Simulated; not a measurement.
# Si4Rh4, r2SCAN: a self-consistent calculation at fixed positions

Program: an electronic-structure code (development build), plane waves with its own PAW datasets. The cell is a known structure type with other elements put in, at an estimated volume. It was generated, and needn't be a real material.

## Input

Lengths are in Å, energies in eV and positions fractional. Keys for the starting density, mixing and convergence are left out.

```yaml
crystal:
  lattice:
    - [5.78951838, 0.0, 0.0]
    - [0.0, 5.45776614, 0.0]
    - [0.0, 0.0, 3.51031158]
  atoms:
    - { symbol: Si, position: [0.583, 0.177, 0.25] }
    - { symbol: Si, position: [0.417, 0.823, 0.75] }
    - { symbol: Si, position: [0.083, 0.323, 0.75] }
    - { symbol: Si, position: [0.917, 0.677, 0.25] }
    - { symbol: Rh, position: [0.1922, 0.9956, 0.25] }
    - { symbol: Rh, position: [0.8078, 0.0044, 0.75] }
    - { symbol: Rh, position: [0.6922, 0.5044, 0.75] }
    - { symbol: Rh, position: [0.3078, 0.4956, 0.25] }
kpoints:
  mp_grid: { grid: [3, 4, 5], shift: [0.0, 0.0, 0.5] }
magnetization:
  spin_polarized: false
scf:
  occupations: { method: fermi_dirac }
  lower_state_search: "off"
hamiltonian:
  pseudopotentials: { kind: paw }
  xc: r2scan
basis:
  ecutwfc: 500
```

## Result

- Free energy: -28223.5694 eV per cell, -3527.9462 eV per atom (its zero depends on the PAW datasets)
- Energy extrapolated to zero smearing: -28223.5038 eV per cell
- Valence electrons: 84
- k-points at the start of the run: 18
- Spin: not polarised

Electrons near each atom are the smooth valence density's integral over a sphere (radii in Å: Si 1.40, Rh 1.40). The spheres may overlap, only waves up to 11 Å⁻¹ are summed, and the values aren't ionic charges.

| Atom | Electrons |
|---|---|
| Si 1 | 3.82 |
| Si 2 | 3.82 |
| Si 3 | 3.82 |
| Si 4 | 3.82 |
| Rh 5 | 16.73 |
| Rh 6 | 16.73 |
| Rh 7 | 16.73 |
| Rh 8 | 16.73 |

Long-wave Fourier components of the smooth valence density, as its integral over the cell times exp(-iG·r), in electrons:

| h k l | d, Å | Re | Im |
|---|---|---|---|
| 1 1 0 | 3.971 | 15.4 | 0.00 |
| 1 -1 0 | 3.971 | 15.4 | 0.00 |
| 1 0 1 | 3.002 | -38.1 | 0.00 |
| 1 0 -1 | 3.002 | 38.1 | 0.00 |
| 2 0 0 | 2.895 | -29.3 | 0.00 |
| 0 2 0 | 2.729 | 37.5 | 0.00 |
| 1 1 1 | 2.630 | 2.42 | 0.00 |
| 1 1 -1 | 2.630 | -2.42 | 0.00 |
| 1 -1 1 | 2.630 | -2.42 | 0.00 |
| 1 -1 -1 | 2.630 | 2.42 | 0.00 |
| 2 1 0 | 2.557 | -0.97 | 0.00 |
| 2 -1 0 | 2.557 | 0.97 | 0.00 |
| 1 2 0 | 2.468 | 2.74 | 0.00 |
| 1 -2 0 | 2.468 | -2.74 | 0.00 |

This state isn't known to be the ground state.
